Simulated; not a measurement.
# B2Co3Er, PBE +U: a self-consistent calculation at fixed positions

Program: an electronic-structure code (development build), plane waves with its own PAW datasets. The cell is a known structure type with other elements put in, at an estimated volume. It was generated, and needn't be a real material.

## Input

Lengths are in Å, energies in eV and positions fractional. Keys for the starting density, mixing and convergence are left out.

```yaml
crystal:
  lattice:
    - [2.64237996, 4.57673481, 0.0]
    - [-2.64237996, 4.57673481, 0.0]
    - [0.0, 0.0, 2.9164295]
  atoms:
    - { symbol: B, position: [0.3333, 0.3334, 0.0] }
    - { symbol: B, position: [0.6666, 0.6667, 0.0] }
    - { symbol: Co, position: [0.5, 0.5, 0.5], spin: 3.0 }
    - { symbol: Co, position: [0.5, 0.0, 0.5], spin: -3.0 }
    - { symbol: Co, position: [0.0, 0.5, 0.5], spin: 3.0 }
    - { symbol: Er, position: [0.0, 0.0, 0.0], spin: -3.0 }
kpoints:
  mp_grid: { grid: [4, 4, 6], shift: [0.0, 0.0, 0.0] }
magnetization:
  spin_polarized: true
scf:
  occupations: { method: fermi_dirac, width: 0.044 }
hamiltonian:
  pseudopotentials: { kind: paw }
  xc: pbe
  hubbard:
    projectors: all-electron-ortho-atomic
    sites: [{ species: Er, l: f, u_eff: 5.62 }]
basis:
  ecutwfc: 420
```

## Result

- Free energy: -27779.3556 eV per cell, -4629.8926 eV per atom (its zero depends on the PAW datasets)
- Energy extrapolated to zero smearing: -27779.3439 eV per cell
- Valence electrons: 79
- k-points at the start of the run: 52 (the crystal's symmetry wasn't imposed)
- Spin: collinear
- Total spin moment of the cell: about -2.8 μB

Electrons near each atom are the smooth valence density's integral over a sphere (radii in Å: B 1.15, Co 1.39, Er 1.40). The spheres may overlap, only waves up to 11 Å⁻¹ are summed, and the values aren't ionic charges. The spin moments are the program's own, from other spheres that don't overlap.

| Atom | Electrons | Spin moment, μB |
|---|---|---|
| B 1 | 2.93 | 0.00 |
| B 2 | 2.93 | 0.00 |
| Co 3 | 17.12 | 0.27 |
| Co 4 | 17.12 | -0.29 |
| Co 5 | 17.12 | 0.28 |
| Er 6 | 19.97 | -3.02 |

Eigenvalues of the Hubbard occupation matrices (spin up; spin down):

- Er 6 4f: 0.01 0.01 0.02 1.00 1.00 1.00 1.00; 1.00 1.00 1.00 1.00 1.00 1.00 1.00

Long-wave Fourier components of the smooth valence density, as its integral over the cell times exp(-iG·r), in electrons:

| h k l | d, Å | Re | Im |
|---|---|---|---|
| 0 1 0 | 4.577 | 0.87 | 0.00 |
| 1 0 0 | 4.577 | 0.88 | 0.00 |
| 1 1 0 | 4.577 | 0.88 | 0.00 |
| 0 0 1 | 2.916 | -20.6 | 0.00 |
| 1 -1 0 | 2.642 | 3.40 | 0.00 |
| 1 2 0 | 2.642 | 3.40 | 0.00 |
| 2 1 0 | 2.642 | 3.40 | 0.00 |
| 0 1 1 | 2.459 | 22.6 | 0.00 |
| 0 1 -1 | 2.459 | 22.6 | 0.00 |
| 1 0 1 | 2.459 | 22.6 | 0.00 |
| 1 0 -1 | 2.459 | 22.6 | 0.00 |
| 1 1 1 | 2.459 | 22.6 | 0.00 |
| 1 1 -1 | 2.459 | 22.6 | 0.00 |
| 0 2 0 | 2.288 | 42.6 | 0.00 |

This state isn't known to be the ground state. An open f shell has many self-consistent states, and a run often ends in a higher one.
